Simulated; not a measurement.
# La3Mg3Tl3, r2SCAN: a self-consistent calculation at fixed positions

Program: an electronic-structure code (development build), plane waves with its own PAW datasets. The cell is a known structure type with other elements put in, at an estimated volume, with no exact symmetry. It was generated, and needn't be a real material.

## Input

Lengths are in Å, energies in eV and positions fractional. Keys for the starting density, mixing and convergence are left out.

```yaml
crystal:
  lattice:
    - [7.80517627, -0.04650266, -0.18344235]
    - [-3.94286132, 6.95281743, 0.09246288]
    - [-0.11219289, 0.00052432, 4.81947182]
  atoms:
    - { symbol: La, position: [0.420195, 0.009574, 0.026799] }
    - { symbol: La, position: [0.575596, 0.573816, 0.993067] }
    - { symbol: La, position: [0.007211, 0.435081, 0.008583] }
    - { symbol: Mg, position: [0.748298, 0.995468, 0.499408] }
    - { symbol: Mg, position: [0.253584, 0.261327, 0.511223] }
    - { symbol: Mg, position: [0.985922, 0.746141, 0.488825] }
    - { symbol: Tl, position: [0.006705, 0.012482, 0.983278] }
    - { symbol: Tl, position: [0.650352, 0.330204, 0.480887] }
    - { symbol: Tl, position: [0.341555, 0.68545, 0.490547] }
kpoints:
  mp_grid: { grid: [3, 3, 4], shift: [0.5, 0.5, 0.5] }
magnetization:
  spin_polarized: false
scf:
  occupations: { method: fermi_dirac }
  lower_state_search: "off"
hamiltonian:
  pseudopotentials: { kind: paw }
  xc: r2scan
basis:
  ecutwfc: 500
```

## Result

- Free energy: -58953.0491 eV per cell, -6550.3388 eV per atom (its zero depends on the PAW datasets)
- Energy extrapolated to zero smearing: -58953.0164 eV per cell
- Valence electrons: 102
- k-points at the start of the run: 18
- Spin: not polarised

Electrons near each atom are the smooth valence density's integral over a sphere (radii in Å: La 1.40, Mg 1.40, Tl 1.40). The spheres may overlap, only waves up to 11 Å⁻¹ are summed, and the values aren't ionic charges.

| Atom | Electrons |
|---|---|
| La 1 | 8.16 |
| La 2 | 8.15 |
| La 3 | 8.13 |
| Mg 4 | 8.85 |
| Mg 5 | 8.87 |
| Mg 6 | 8.84 |
| Tl 7 | 11.43 |
| Tl 8 | 11.51 |
| Tl 9 | 11.50 |

Long-wave Fourier components of the smooth valence density, as its integral over the cell times exp(-iG·r), in electrons:

| h k l | d, Å | Re | Im |
|---|---|---|---|
| 0 1 0 | 6.929 | 2.43 | -0.20 |
| 1 -1 0 | 6.831 | 3.48 | -0.89 |
| 1 0 0 | 6.762 | 0.53 | -0.59 |
| 0 0 1 | 4.816 | -14.3 | -2.06 |
| 1 -1 -1 | 4.014 | 6.42 | -3.71 |
| 1 0 -1 | 4.000 | 6.49 | -2.80 |
| 1 -2 0 | 3.995 | 12.1 | 8.34 |
| 0 1 -1 | 3.955 | 4.28 | -2.09 |
| 1 1 0 | 3.954 | 10.3 | 5.82 |
| 0 1 1 | 3.954 | 5.16 | -0.73 |
| 2 -1 0 | 3.899 | 12.7 | -3.50 |
| 1 -1 1 | 3.862 | 3.21 | 3.44 |
| 1 0 1 | 3.849 | 7.23 | 0.41 |
| 0 2 0 | 3.465 | 1.75 | -0.09 |

This state isn't known to be the ground state.
